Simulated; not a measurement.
# Ta2GeMgO6, PBE: a self-consistent calculation at fixed positions

Program: an electronic-structure code (development build), plane waves with its own PAW datasets. The cell is a known structure type with other elements put in, at an estimated volume. It was generated, and needn't be a real material.

## Input

Lengths are in Å, energies in eV and positions fractional. Keys for the starting density, mixing and convergence are left out.

```yaml
crystal:
  lattice:
    - [2.522983, 1.456644, 4.067136]
    - [-2.522983, 1.456644, 4.067136]
    - [0.0, -2.913287, 4.067136]
  atoms:
    - { symbol: Ta, position: [0.752, 0.752, 0.752] }
    - { symbol: Ge, position: [0.503, 0.503, 0.503] }
    - { symbol: Mg, position: [0.0, 0.0, 0.0] }
    - { symbol: O, position: [0.69, 0.255, 0.789] }
    - { symbol: O, position: [0.789, 0.69, 0.255] }
    - { symbol: O, position: [0.255, 0.789, 0.69] }
    - { symbol: O, position: [0.208, 0.324, 0.735] }
    - { symbol: O, position: [0.735, 0.208, 0.324] }
    - { symbol: O, position: [0.324, 0.735, 0.208] }
    - { symbol: Ta, position: [0.248, 0.248, 0.248] }
kpoints:
  mp_grid: { grid: [5, 5, 5], shift: [0.5, 0.5, 0.5] }
magnetization:
  spin_polarized: false
scf:
  occupations: { method: fermi_dirac }
  lower_state_search: "off"
hamiltonian:
  pseudopotentials: { kind: paw }
  xc: pbe
basis:
  ecutwfc: 420
```

## Result

- Free energy: -29482.0621 eV per cell, -2948.2062 eV per atom (its zero depends on the PAW datasets)
- Energy extrapolated to zero smearing: -29481.9332 eV per cell
- Valence electrons: 86
- k-points at the start of the run: 23
- Spin: not polarised

Electrons near each atom are the smooth valence density's integral over a sphere (radii in Å: Ta 1.40, Ge 1.40, Mg 1.40, O 0.95). The spheres may overlap, only waves up to 11 Å⁻¹ are summed, and the values aren't ionic charges.

| Atom | Electrons |
|---|---|
| Ta 1 | 11.10 |
| Ge 2 | 17.76 |
| Mg 3 | 11.36 |
| O 4 | 5.93 |
| O 5 | 5.93 |
| O 6 | 5.93 |
| O 7 | 5.92 |
| O 8 | 5.92 |
| O 9 | 5.92 |
| Ta 10 | 11.06 |

Long-wave Fourier components of the smooth valence density, as its integral over the cell times exp(-iG·r), in electrons:

| h k l | d, Å | Re | Im |
|---|---|---|---|
| 0 1 0 | 4.114 | -4.98 | 0.40 |
| 1 0 0 | 4.114 | -4.98 | 0.40 |
| 0 0 1 | 4.114 | -4.98 | 0.40 |
| 1 1 1 | 4.067 | -6.74 | 0.65 |
| 1 1 0 | 3.553 | 11.4 | 0.21 |
| 1 0 1 | 3.553 | 11.4 | 0.21 |
| 0 1 1 | 3.553 | 11.4 | 0.21 |
| 0 1 -1 | 2.523 | 17.2 | 0.69 |
| 1 0 -1 | 2.523 | 17.2 | -0.69 |
| 1 -1 0 | 2.523 | 17.2 | 0.69 |
| 2 1 1 | 2.501 | 18.7 | -0.15 |
| 1 1 2 | 2.501 | 18.7 | -0.15 |
| 1 2 1 | 2.501 | 18.7 | -0.15 |
| 1 1 -1 | 2.151 | -0.75 | -0.42 |

This state isn't known to be the ground state.
